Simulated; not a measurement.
# Cu4Cl4O4, r2SCAN: a self-consistent calculation at fixed positions

Program: an electronic-structure code (development build), plane waves with its own PAW datasets. The cell is a known structure type with other elements put in, at an estimated volume. It was generated, and needn't be a real material.

## Input

Lengths are in Å, energies in eV and positions fractional. Keys for the starting density, mixing and convergence are left out.

```yaml
crystal:
  lattice:
    - [3.79335097, 0.0, 8.03710029]
    - [0.0, 3.3829888, 0.0]
    - [3.79335097, 0.0, -8.03710029]
  atoms:
    - { symbol: Cu, position: [0.061, 0.5, 0.939], spin: 1.0 }
    - { symbol: Cu, position: [0.561, 0.5, 0.439], spin: -1.0 }
    - { symbol: Cu, position: [0.189, 0.0, 0.311], spin: 1.0 }
    - { symbol: Cu, position: [0.689, 0.0, 0.811], spin: -1.0 }
    - { symbol: Cl, position: [0.16, 0.0, 0.84] }
    - { symbol: Cl, position: [0.66, 0.0, 0.34] }
    - { symbol: Cl, position: [0.09, 0.5, 0.41] }
    - { symbol: Cl, position: [0.59, 0.5, 0.91] }
    - { symbol: O, position: [0.4675, 0.0, 0.5325] }
    - { symbol: O, position: [0.9675, 0.0, 0.0325] }
    - { symbol: O, position: [0.2825, 0.5, 0.2175] }
    - { symbol: O, position: [0.7825, 0.5, 0.7175] }
kpoints:
  mp_grid: { grid: [3, 5, 3], shift: [0.5, 0.5, 0.5] }
magnetization:
  spin_polarized: true
scf:
  occupations: { method: fermi_dirac }
hamiltonian:
  pseudopotentials: { kind: paw }
  xc: r2scan
basis:
  ecutwfc: 500
```

## Result

- Free energy: -33128.3723 eV per cell, -2760.6977 eV per atom (its zero depends on the PAW datasets)
- Energy extrapolated to zero smearing: -33128.3364 eV per cell
- Valence electrons: 128
- k-points at the start of the run: 15
- Spin: collinear
- Total spin moment of the cell: about 0.0 μB

Electrons near each atom are the smooth valence density's integral over a sphere (radii in Å: Cu 1.40, Cl 1.28, O 0.95). The spheres may overlap, only waves up to 11 Å⁻¹ are summed, and the values aren't ionic charges. The spin moments are the program's own, from other spheres that don't overlap.

| Atom | Electrons | Spin moment, μB |
|---|---|---|
| Cu 1 | 18.69 | -0.73 |
| Cu 2 | 18.69 | 0.73 |
| Cu 3 | 18.69 | -0.73 |
| Cu 4 | 18.69 | 0.73 |
| Cl 5 | 6.17 | -0.23 |
| Cl 6 | 6.17 | 0.23 |
| Cl 7 | 6.17 | -0.23 |
| Cl 8 | 6.17 | 0.23 |
| O 9 | 5.54 | 0.46 |
| O 10 | 5.54 | -0.46 |
| O 11 | 5.54 | -0.46 |
| O 12 | 5.54 | 0.46 |

Long-wave Fourier components of the smooth valence density, as its integral over the cell times exp(-iG·r), in electrons:

| h k l | d, Å | Re | Im |
|---|---|---|---|
| 1 0 -1 | 8.037 | 62.3 | 0.00 |
| 2 0 -2 | 4.019 | 4.05 | 0.00 |
| 0 0 2 | 3.430 | 0.00 | 49.1 |
| 2 0 0 | 3.430 | 0.00 | -49.1 |
| 1 1 -1 | 3.118 | 0.00 | 34.3 |
| 1 -1 -1 | 3.118 | 0.00 | 34.3 |
| 1 0 -3 | 2.759 | 0.00 | -34.0 |
| 3 0 -1 | 2.759 | 0.00 | -34.0 |
| 3 0 -3 | 2.679 | -19.6 | 0.00 |
| 2 1 -2 | 2.588 | 0.00 | 73.4 |
| 2 -1 -2 | 2.588 | 0.00 | 73.4 |
| 1 1 1 | 2.525 | -27.1 | 0.00 |
| 1 -1 1 | 2.525 | -27.1 | 0.00 |
| 0 1 2 | 2.409 | -27.3 | 0.00 |

This state isn't known to be the ground state.
